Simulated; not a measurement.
# O2Cu2Cs2, PBE: a self-consistent calculation at fixed positions

Program: an electronic-structure code (development build), plane waves with its own PAW datasets. The cell is strained, with displaced atoms. It was generated, and needn't be a real material.

## Input

Lengths are in Å, energies in eV and positions fractional. Keys for the starting density, mixing and convergence are left out.

```yaml
crystal:
  lattice:
    - [5.891047, 0.000587, 0.002125]
    - [2.945014, -5.112548, -0.003535]
    - [-0.001832, -0.004568, -5.083502]
  atoms:
    - { symbol: O, position: [0.862774, 0.248302, 0.776671] }
    - { symbol: O, position: [0.134505, 0.727516, 0.249751] }
    - { symbol: Cu, position: [0.996982, 0.994614, 0.010167] }
    - { symbol: Cu, position: [0.011, 0.976477, 0.510244] }
    - { symbol: Cs, position: [0.325448, 0.344567, 0.742815] }
    - { symbol: Cs, position: [0.63415, 0.676527, 0.264623] }
kpoints:
  mp_grid: { grid: [4, 4, 4], shift: [0.5, 0.5, 0.5] }
magnetization:
  spin_polarized: false
scf:
  occupations: { method: fermi_dirac }
  lower_state_search: "off"
hamiltonian:
  pseudopotentials: { kind: paw }
  xc: pbe
basis:
  ecutwfc: 420
```

## Result

- Free energy: -25727.3229 eV per cell, -4287.8872 eV per atom (its zero depends on the PAW datasets)
- Energy extrapolated to zero smearing: -25727.3228 eV per cell
- Valence electrons: 68
- k-points at the start of the run: 32
- Spin: not polarised

Electrons near each atom are the smooth valence density's integral over a sphere (radii in Å: O 0.95, Cu 1.40, Cs 1.40). The spheres may overlap, only waves up to 11 Å⁻¹ are summed, and the values aren't ionic charges.

| Atom | Electrons |
|---|---|
| O 1 | 5.64 |
| O 2 | 5.65 |
| Cu 3 | 19.40 |
| Cu 4 | 18.97 |
| Cs 5 | 6.71 |
| Cs 6 | 6.71 |

Long-wave Fourier components of the smooth valence density, as the integral over the cell of the density times exp(-iG·r), in electrons:

| h k l | d, Å | Re | Im |
|---|---|---|---|
| 0 1 0 | 5.113 | 27.3 | 3.43 |
| 1 0 0 | 5.105 | 35.0 | -1.65 |
| 1 1 0 | 5.104 | 37.1 | 2.62 |
| 0 0 1 | 5.083 | 0.14 | -0.05 |
| 0 1 1 | 3.608 | 17.4 | -2.50 |
| 1 0 -1 | 3.605 | 1.60 | 1.15 |
| 1 1 1 | 3.602 | 0.46 | -0.64 |
| 0 1 -1 | 3.602 | -16.5 | -3.07 |
| 1 1 -1 | 3.601 | 1.32 | -0.85 |
| 1 0 1 | 3.599 | 0.22 | 2.62 |
| 1 -1 0 | 2.951 | 27.0 | -1.76 |
| 1 2 0 | 2.950 | 27.5 | 3.37 |
| 2 1 0 | 2.946 | 43.0 | 3.02 |
| 0 2 0 | 2.556 | 16.4 | 3.90 |

This state isn't known to be the ground state.
